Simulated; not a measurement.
# Hg4O4, PBE with spin-orbit coupling: a self-consistent calculation at fixed positions

Program: an electronic-structure code (development build), plane waves with its own PAW datasets. The cell matches entry 9012530 of the Crystallography Open Database, at 1.005 times its volume per atom.

## Input

Lengths are in Å, energies in eV and positions fractional. Keys for the starting density, mixing and convergence are left out.

```yaml
crystal:
  lattice:
    - [6.62314929, 0.0, 0.0]
    - [0.0, 5.52935665, 0.0]
    - [0.0, 0.0, 3.52735857]
  atoms:
    - { symbol: Hg, position: [0.1136, 0.25, 0.2456] }
    - { symbol: Hg, position: [0.3864, 0.75, 0.7456] }
    - { symbol: Hg, position: [0.6136, 0.25, 0.2544] }
    - { symbol: Hg, position: [0.8864, 0.75, 0.7544] }
    - { symbol: O, position: [0.3592, 0.25, 0.5955] }
    - { symbol: O, position: [0.1408, 0.75, 0.0955] }
    - { symbol: O, position: [0.8592, 0.25, 0.9045] }
    - { symbol: O, position: [0.6408, 0.75, 0.4045] }
kpoints:
  mp_grid: { grid: [3, 3, 5], shift: [0.5, 0.0, 0.0] }
magnetization:
  noncollinear: true
  spin_orbit: true
scf:
  occupations: { method: fermi_dirac }
hamiltonian:
  pseudopotentials: { kind: paw_fr }
  xc: pbe
basis:
  ecutwfc: 420
```

## Result

- Free energy: -57678.3952 eV per cell, -7209.7994 eV per atom (its zero depends on the PAW datasets)
- Energy extrapolated to zero smearing: -57678.3951 eV per cell
- Valence electrons: 104
- k-points at the start of the run: 12
- Spin: spinor wavefunctions, with every site's spin moment under 0.01 μB

Electrons near each atom are the smooth valence density's integral over a sphere (radii in Å: Hg 1.40, O 0.95). The spheres may overlap, only waves up to 11 Å⁻¹ are summed, and the values aren't ionic charges.

| Atom | Electrons |
|---|---|
| Hg 1 | 18.65 |
| Hg 2 | 18.65 |
| Hg 3 | 18.65 |
| Hg 4 | 18.65 |
| O 5 | 5.57 |
| O 6 | 5.57 |
| O 7 | 5.57 |
| O 8 | 5.57 |

Long-wave Fourier components of the smooth valence density, as its integral over the cell times exp(-iG·r), in electrons:

| h k l | d, Å | Re | Im |
|---|---|---|---|
| 2 0 0 | 3.312 | 3.94 | 0.00 |
| 1 0 1 | 3.113 | 10.5 | 0.00 |
| 1 0 -1 | 3.113 | 10.5 | 0.00 |
| 0 1 1 | 2.974 | -39.4 | 0.00 |
| 0 1 -1 | 2.974 | 39.4 | 0.00 |
| 2 1 0 | 2.841 | -30.3 | 0.00 |
| 2 -1 0 | 2.841 | 30.3 | 0.00 |
| 0 2 0 | 2.765 | -62.8 | 0.00 |
| 1 1 1 | 2.713 | 9.60 | 0.00 |
| 1 1 -1 | 2.713 | 9.60 | 0.00 |
| 1 -1 1 | 2.713 | -9.60 | 0.00 |
| 1 -1 -1 | 2.713 | -9.60 | 0.00 |
| 2 0 1 | 2.414 | -48.4 | 0.00 |
| 2 0 -1 | 2.414 | 48.4 | 0.00 |

This state isn't known to be the ground state.
